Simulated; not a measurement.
# P4, PBE: a self-consistent calculation at fixed positions

Program: an electronic-structure code (development build), plane waves with its own PAW datasets. The cell matches entry 1010325 of the Crystallography Open Database, at 1.031 times its volume per atom.

## Input

Lengths are in Å, energies in eV and positions fractional. Keys for the starting density, mixing and convergence are left out.

```yaml
crystal:
  lattice:
    - [-3.344325, 0.0, 0.0]
    - [0.0, -4.42542, 0.0]
    - [1.672162, 0.0, 5.304442]
  atoms:
    - { symbol: P, position: [0.098, 0.91, 0.196] }
    - { symbol: P, position: [0.598, 0.59, 0.196] }
    - { symbol: P, position: [0.902, 0.09, 0.804] }
    - { symbol: P, position: [0.402, 0.41, 0.804] }
kpoints:
  mp_grid: { grid: [6, 4, 4], shift: [0.5, 0.0, 0.0] }
magnetization:
  spin_polarized: false
scf:
  occupations: { method: gaussian, width: 0.0196 }
  lower_state_search: "off"
hamiltonian:
  pseudopotentials: { kind: paw }
  xc: pbe
basis:
  ecutwfc: 420
```

## Result

- Free energy: -3022.6003 eV per cell, -755.6501 eV per atom (its zero depends on the PAW datasets)
- Energy extrapolated to zero smearing: -3022.6003 eV per cell
- Valence electrons: 20
- k-points at the start of the run: 36
- Spin: not polarised

Electrons near each atom are the smooth valence density's integral over a sphere (radii in Å: P 1.39). The spheres may overlap, only waves up to 11 Å⁻¹ are summed, and the values aren't ionic charges.

| Atom | Electrons |
|---|---|
| P 1 | 4.80 |
| P 2 | 4.80 |
| P 3 | 4.80 |
| P 4 | 4.80 |

Long-wave Fourier components of the smooth valence density, as its integral over the cell times exp(-iG·r), in electrons:

| h k l | d, Å | Re | Im |
|---|---|---|---|
| 0 0 1 | 5.304 | 4.63 | 0.00 |
| 0 1 1 | 3.398 | 4.37 | 0.00 |
| 0 1 -1 | 3.398 | -4.37 | 0.00 |
| 0 0 2 | 2.652 | -3.87 | 0.00 |
| 1 1 0 | 2.588 | 3.40 | 0.00 |
| 1 1 -1 | 2.588 | 3.40 | 0.00 |
| 1 -1 0 | 2.588 | 3.40 | 0.00 |
| 1 -1 -1 | 2.588 | 3.40 | 0.00 |
| 0 1 2 | 2.275 | 1.19 | 0.00 |
| 0 1 -2 | 2.275 | -1.19 | 0.00 |
| 0 2 0 | 2.213 | 1.07 | 0.00 |
| 1 1 1 | 2.130 | -0.53 | 0.00 |
| 1 1 -2 | 2.130 | -0.53 | 0.00 |
| 1 -1 1 | 2.130 | -0.53 | 0.00 |

This state isn't known to be the ground state.
